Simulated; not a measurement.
# Na4Ag2Sb2, r2SCAN: a self-consistent calculation at fixed positions

Program: an electronic-structure code (development build), plane waves with its own PAW datasets. The cell is strained, with displaced atoms. It was generated, and needn't be a real material.

## Input

Lengths are in Å, energies in eV and positions fractional. Keys for the starting density, mixing and convergence are left out.

```yaml
crystal:
  lattice:
    - [4.721572, 4.012836, -0.023046]
    - [4.676824, -3.960223, -0.022707]
    - [0.028425, 0.000248, -5.799156]
  atoms:
    - { symbol: Na, position: [0.682563, 0.967829, 0.778445] }
    - { symbol: Na, position: [0.291418, 0.069158, 0.288375] }
    - { symbol: Na, position: [0.94858, 0.689364, 0.2549] }
    - { symbol: Na, position: [0.0296, 0.329777, 0.736561] }
    - { symbol: Ag, position: [0.474931, 0.426278, 0.986007] }
    - { symbol: Ag, position: [0.459681, 0.473087, 0.461831] }
    - { symbol: Sb, position: [0.241828, 0.762149, 0.773379] }
    - { symbol: Sb, position: [0.820917, 0.198397, 0.218922] }
kpoints:
  mp_grid: { grid: [3, 3, 3], shift: [0.0, 0.0, 0.0] }
magnetization:
  spin_polarized: false
scf:
  occupations: { method: fermi_dirac }
  lower_state_search: "off"
hamiltonian:
  pseudopotentials: { kind: paw }
  xc: r2scan
basis:
  ecutwfc: 500
```

## Result

- Free energy: -34163.5419 eV per cell, -4270.4427 eV per atom (its zero depends on the PAW datasets)
- Energy extrapolated to zero smearing: -34163.5386 eV per cell
- Valence electrons: 104
- k-points at the start of the run: 14
- Spin: not polarised

Electrons near each atom are the smooth valence density's integral over a sphere (radii in Å: Na 1.40, Ag 1.40, Sb 1.40). The spheres may overlap, only waves up to 11 Å⁻¹ are summed, and the values aren't ionic charges.

| Atom | Electrons |
|---|---|
| Na 1 | 8.23 |
| Na 2 | 8.25 |
| Na 3 | 8.22 |
| Na 4 | 8.23 |
| Ag 5 | 18.12 |
| Ag 6 | 18.04 |
| Sb 7 | 13.18 |
| Sb 8 | 13.18 |

Long-wave Fourier components of the smooth valence density, as the integral over the cell of the density times exp(-iG·r), in electrons:

| h k l | d, Å | Re | Im |
|---|---|---|---|
| 1 0 0 | 6.114 | -16.8 | -7.57 |
| 0 1 0 | 6.046 | -18.5 | -11.2 |
| 0 0 1 | 5.799 | 3.41 | -2.36 |
| 1 1 0 | 4.699 | 32.0 | 14.3 |
| 1 0 1 | 4.221 | 10.0 | 1.68 |
| 0 1 1 | 4.198 | -10.8 | -3.85 |
| 1 0 -1 | 4.194 | -11.0 | 7.58 |
| 0 1 -1 | 4.172 | 14.6 | -2.91 |
| 1 -1 0 | 3.986 | 7.22 | 2.64 |
| 1 1 1 | 3.668 | 2.87 | 3.44 |
| 1 1 -1 | 3.633 | 3.62 | 6.40 |
| 1 -1 1 | 3.285 | -21.5 | -10.6 |
| 1 -1 -1 | 3.285 | 14.8 | 7.59 |
| 2 0 0 | 3.057 | 10.2 | 16.2 |

This state isn't known to be the ground state.
